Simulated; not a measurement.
# Ti2Bi4, PBEsol: a self-consistent calculation at fixed positions

Program: an electronic-structure code (development build), plane waves with its own PAW datasets. The cell is a known structure type with other elements put in, at an estimated volume. It was generated, and needn't be a real material.

## Input

Lengths are in Å, energies in eV and positions fractional. Keys for the starting density, mixing and convergence are left out.

```yaml
crystal:
  lattice:
    - [0.0, 4.06263439, 0.0]
    - [6.4374287, -2.0313172, 0.0]
    - [1.05632497, 0.0, -5.44027666]
  atoms:
    - { symbol: Ti, position: [0.23124, 0.46248, 0.6517] }
    - { symbol: Ti, position: [0.76876, 0.53752, 0.3483] }
    - { symbol: Bi, position: [0.41717, 0.83434, 0.3019] }
    - { symbol: Bi, position: [0.58283, 0.16566, 0.6981] }
    - { symbol: Bi, position: [0.15928, 0.31856, 0.17996] }
    - { symbol: Bi, position: [0.84072, 0.68144, 0.82004] }
kpoints:
  mp_grid: { grid: [5, 3, 4], shift: [0.0, 0.0, 0.5] }
magnetization:
  spin_polarized: false
scf:
  occupations: { method: cold, width: 0.2846 }
  lower_state_search: "off"
hamiltonian:
  pseudopotentials: { kind: paw }
  xc: pbesol
basis:
  ecutwfc: 420
```

## Result

- Free energy: -53914.7692 eV per cell, -8985.7949 eV per atom (its zero depends on the PAW datasets)
- Energy extrapolated to zero smearing: -53914.7596 eV per cell
- Valence electrons: 84
- k-points at the start of the run: 30
- Spin: not polarised

Electrons near each atom are the smooth valence density's integral over a sphere (radii in Å: Ti 1.40, Bi 1.40). The spheres may overlap, only waves up to 11 Å⁻¹ are summed, and the values aren't ionic charges.

| Atom | Electrons |
|---|---|
| Ti 1 | 11.30 |
| Ti 2 | 11.30 |
| Bi 3 | 12.97 |
| Bi 4 | 12.97 |
| Bi 5 | 12.99 |
| Bi 6 | 12.99 |

Long-wave Fourier components of the smooth valence density, as the integral over the cell of the density times exp(-iG·r), in electrons:

| h k l | d, Å | Re | Im |
|---|---|---|---|
| 0 1 0 | 6.319 | -18.3 | 0.00 |
| 0 0 1 | 5.440 | -9.20 | 0.00 |
| 0 1 1 | 4.577 | 6.75 | 0.00 |
| 1 -1 0 | 3.868 | -4.46 | 0.00 |
| 1 0 0 | 3.868 | -4.47 | 0.00 |
| 1 -1 -1 | 3.243 | -0.85 | 0.00 |
| 1 0 1 | 3.243 | -0.85 | 0.00 |
| 0 2 0 | 3.160 | -5.28 | 0.00 |
| 1 0 -1 | 3.069 | 15.1 | 0.00 |
| 1 -1 1 | 3.069 | 15.1 | 0.00 |
| 0 2 1 | 2.991 | 8.91 | 0.00 |
| 1 1 0 | 2.924 | -20.2 | 0.00 |
| 1 -2 0 | 2.924 | -20.3 | 0.00 |
| 1 -2 -1 | 2.731 | -28.7 | 0.00 |

This state isn't known to be the ground state.
